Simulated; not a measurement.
# Co2S8Sc4, LDA: a self-consistent calculation at fixed positions

Program: an electronic-structure code (development build), plane waves with its own PAW datasets. The cell is a known structure type with other elements put in, at an estimated volume. It was generated, and needn't be a real material.

## Input

Lengths are in Å, energies in eV and positions fractional. Keys for the starting density, mixing and convergence are left out.

```yaml
crystal:
  lattice:
    - [0.0, 5.201904, 5.201904]
    - [5.201904, 0.0, 5.201904]
    - [5.201904, 5.201904, 0.0]
  atoms:
    - { symbol: Co, position: [0.125, 0.125, 0.125] }
    - { symbol: Co, position: [0.875, 0.875, 0.875] }
    - { symbol: S, position: [0.2554, 0.2554, 0.2554] }
    - { symbol: S, position: [0.2662, 0.7446, 0.7446] }
    - { symbol: S, position: [0.2554, 0.2554, 0.7338] }
    - { symbol: S, position: [0.7446, 0.2662, 0.7446] }
    - { symbol: S, position: [0.7338, 0.2554, 0.2554] }
    - { symbol: S, position: [0.7446, 0.7446, 0.7446] }
    - { symbol: S, position: [0.2554, 0.7338, 0.2554] }
    - { symbol: S, position: [0.7446, 0.7446, 0.2662] }
    - { symbol: Sc, position: [0.5, 0.5, 0.5] }
    - { symbol: Sc, position: [0.0, 0.5, 0.5] }
    - { symbol: Sc, position: [0.5, 0.5, 0.0] }
    - { symbol: Sc, position: [0.5, 0.0, 0.5] }
kpoints:
  mp_grid: { grid: [3, 3, 3], shift: [0.0, 0.0, 0.0] }
magnetization:
  spin_polarized: false
scf:
  occupations: { method: cold, width: 0.0574 }
  lower_state_search: "off"
hamiltonian:
  pseudopotentials: { kind: paw }
  xc: lda
basis:
  ecutwfc: 420
```

## Result

- Free energy: -25455.2272 eV per cell, -1818.2305 eV per atom (its zero depends on the PAW datasets)
- Energy extrapolated to zero smearing: -25455.2254 eV per cell
- Valence electrons: 126
- k-points at the start of the run: 4
- Spin: not polarised

Electrons near each atom are the smooth valence density's integral over a sphere (radii in Å: Co 1.39, S 1.32, Sc 1.40). The spheres may overlap, only waves up to 11 Å⁻¹ are summed, and the values aren't ionic charges.

| Atom | Electrons |
|---|---|
| Co 1 | 16.41 |
| Co 2 | 16.41 |
| S 3 | 5.39 |
| S 4 | 5.39 |
| S 5 | 5.39 |
| S 6 | 5.39 |
| S 7 | 5.39 |
| S 8 | 5.39 |
| S 9 | 5.39 |
| S 10 | 5.39 |
| Sc 11 | 9.74 |
| Sc 12 | 9.74 |
| Sc 13 | 9.74 |
| Sc 14 | 9.74 |

Long-wave Fourier components of the smooth valence density, as its integral over the cell times exp(-iG·r), in electrons:

| h k l | d, Å | Re | Im |
|---|---|---|---|
| 0 0 1 | 6.007 | 1.54 | 0.00 |
| 0 1 0 | 6.007 | 1.54 | 0.00 |
| 1 0 0 | 6.007 | 1.54 | 0.00 |
| 1 1 1 | 6.007 | -1.54 | 0.00 |
| 0 1 -1 | 3.678 | 27.4 | 0.00 |
| 1 0 -1 | 3.678 | 27.4 | 0.00 |
| 1 1 2 | 3.678 | -27.4 | 0.00 |
| 1 2 1 | 3.678 | -27.4 | 0.00 |
| 1 -1 0 | 3.678 | 27.4 | 0.00 |
| 2 1 1 | 3.678 | -27.4 | 0.00 |
| 0 1 2 | 3.137 | -30.7 | 0.00 |
| 0 2 1 | 3.137 | -30.7 | 0.00 |
| 1 0 2 | 3.137 | -30.7 | 0.00 |
| 1 1 -1 | 3.137 | 30.7 | 0.00 |

This state isn't known to be the ground state.
